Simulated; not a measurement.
# B2Y2Au2, r2SCAN: a self-consistent calculation at fixed positions

Program: an electronic-structure code (development build), plane waves with its own PAW datasets. The cell is disordered. It was generated, and needn't be a real material.

## Input

Lengths are in Å, energies in eV and positions fractional. Keys for the starting density, mixing and convergence are left out.

```yaml
crystal:
  lattice:
    - [3.838253, 0.113334, 0.378329]
    - [-0.582975, 4.552798, 0.135491]
    - [-0.282645, -0.220941, 5.838462]
  atoms:
    - { symbol: B, position: [0.756084, 0.525907, 0.52868] }
    - { symbol: B, position: [0.825562, 0.177722, 0.3774] }
    - { symbol: "Y", position: [0.435714, 0.753959, 0.249569] }
    - { symbol: "Y", position: [0.224517, 0.728507, 0.758156] }
    - { symbol: Au, position: [0.768201, 0.171334, 0.76467] }
    - { symbol: Au, position: [0.247991, 0.234615, 0.028564] }
kpoints:
  mp_grid: { grid: [5, 4, 3], shift: [0.0, 0.0, 0.0] }
magnetization:
  spin_polarized: false
scf:
  occupations: { method: fermi_dirac, width: 0.0623 }
  lower_state_search: "off"
hamiltonian:
  pseudopotentials: { kind: paw }
  xc: r2scan
basis:
  ecutwfc: 500
```

## Result

- Free energy: -34356.6974 eV per cell, -5726.1162 eV per atom (its zero depends on the PAW datasets)
- Energy extrapolated to zero smearing: -34356.6789 eV per cell
- Valence electrons: 66
- k-points at the start of the run: 31
- Spin: not polarised

Electrons near each atom are the smooth valence density's integral over a sphere (radii in Å: B 1.15, Y 1.40, Au 1.40). The spheres may overlap, only waves up to 11 Å⁻¹ are summed, and the values aren't ionic charges.

| Atom | Electrons |
|---|---|
| B 1 | 2.92 |
| B 2 | 2.56 |
| Y 3 | 9.12 |
| Y 4 | 9.19 |
| Au 5 | 18.36 |
| Au 6 | 18.30 |

Long-wave Fourier components of the smooth valence density, as its integral over the cell times exp(-iG·r), in electrons:

| h k l | d, Å | Re | Im |
|---|---|---|---|
| 0 0 1 | 5.843 | 14.1 | 12.3 |
| 0 1 0 | 4.572 | 6.62 | -15.0 |
| 1 0 0 | 3.837 | -2.48 | -5.70 |
| 0 1 1 | 3.605 | 11.4 | -8.95 |
| 0 1 -1 | 3.596 | -5.12 | -17.4 |
| 1 0 1 | 3.281 | -10.8 | -6.99 |
| 1 0 -1 | 3.138 | 10.0 | -20.5 |
| 1 -1 0 | 3.086 | -6.04 | 10.4 |
| 0 0 2 | 2.921 | -9.41 | -0.57 |
| 1 1 0 | 2.811 | 6.59 | -1.34 |
| 1 -1 1 | 2.772 | 8.78 | -12.8 |
| 1 -1 -1 | 2.687 | 10.5 | 12.8 |
| 1 1 1 | 2.571 | -18.0 | 13.1 |
| 1 1 -1 | 2.497 | -0.22 | -12.1 |

This state isn't known to be the ground state.
